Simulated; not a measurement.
# Ge4Ce2, a composed functional: a self-consistent calculation at fixed positions

Program: an electronic-structure code (development build), plane waves with its own PAW datasets. The cell is a known structure type with other elements put in, then strained and with its atoms displaced. It was generated, and needn't be a real material.

## Input

Lengths are in Å, energies in eV and positions fractional. Keys for the starting density, mixing and convergence are left out.

```yaml
crystal:
  lattice:
    - [0.056959, 4.257323, -0.016575]
    - [4.150337, 0.056959, -0.005088]
    - [2.11212, 2.18474, -6.990003]
  atoms:
    - { symbol: Ge, position: [0.394465, 0.424412, 0.161303] }
    - { symbol: Ge, position: [0.147123, 0.69498, 0.680123] }
    - { symbol: Ge, position: [0.306397, 0.828956, 0.346466] }
    - { symbol: Ge, position: [0.590362, 0.566873, 0.835792] }
    - { symbol: Ce, position: [0.988375, 0.010585, 0.017977] }
    - { symbol: Ce, position: [0.729647, 0.235273, 0.503465] }
kpoints:
  mp_grid: { grid: [5, 5, 3], shift: [0.5, 0.5, 0.0] }
magnetization:
  spin_polarized: false
scf:
  occupations: { method: fermi_dirac }
  lower_state_search: "off"
hamiltonian:
  pseudopotentials: { kind: paw }
  xc: { exchange: { rpbe: 0.33, rpw86: 0.67 }, correlation: lda }
basis:
  ecutwfc: 420
```

## Result

- Free energy: -30781.9193 eV per cell, -5130.3199 eV per atom (its zero depends on the PAW datasets)
- Energy extrapolated to zero smearing: -30781.7198 eV per cell
- Valence electrons: 80
- k-points at the start of the run: 38
- Spin: not polarised

Electrons near each atom are the smooth valence density's integral over a sphere (radii in Å: Ge 1.40, Ce 1.40). The spheres may overlap, only waves up to 11 Å⁻¹ are summed, and the values aren't ionic charges.

| Atom | Electrons |
|---|---|
| Ge 1 | 13.41 |
| Ge 2 | 13.40 |
| Ge 3 | 13.38 |
| Ge 4 | 13.43 |
| Ce 5 | 9.49 |
| Ce 6 | 9.49 |

Long-wave Fourier components of the smooth valence density, as the integral over the cell of the density times exp(-iG·r), in electrons:

| h k l | d, Å | Re | Im |
|---|---|---|---|
| 0 0 1 | 6.979 | 0.56 | 0.30 |
| 1 0 1 | 4.080 | -14.2 | 10.8 |
| 1 0 0 | 4.062 | -9.46 | -13.0 |
| 0 1 1 | 3.980 | -15.4 | -13.0 |
| 0 1 0 | 3.975 | -11.2 | 12.6 |
| 0 0 2 | 3.490 | -8.75 | 0.03 |
| 1 0 2 | 3.153 | 1.66 | 4.49 |
| 1 0 -1 | 3.128 | 6.78 | -3.44 |
| 0 1 2 | 3.100 | 4.87 | -8.19 |
| 0 1 -1 | 3.093 | 2.22 | 2.90 |
| 1 1 1 | 3.012 | 0.14 | 0.47 |
| 1 -1 0 | 2.932 | 0.21 | -3.36 |
| 1 1 2 | 2.773 | 25.2 | 0.11 |
| 1 1 0 | 2.758 | 27.9 | 2.36 |

This state isn't known to be the ground state. Spin polarisation was switched off, and a magnetic state may lie much lower.
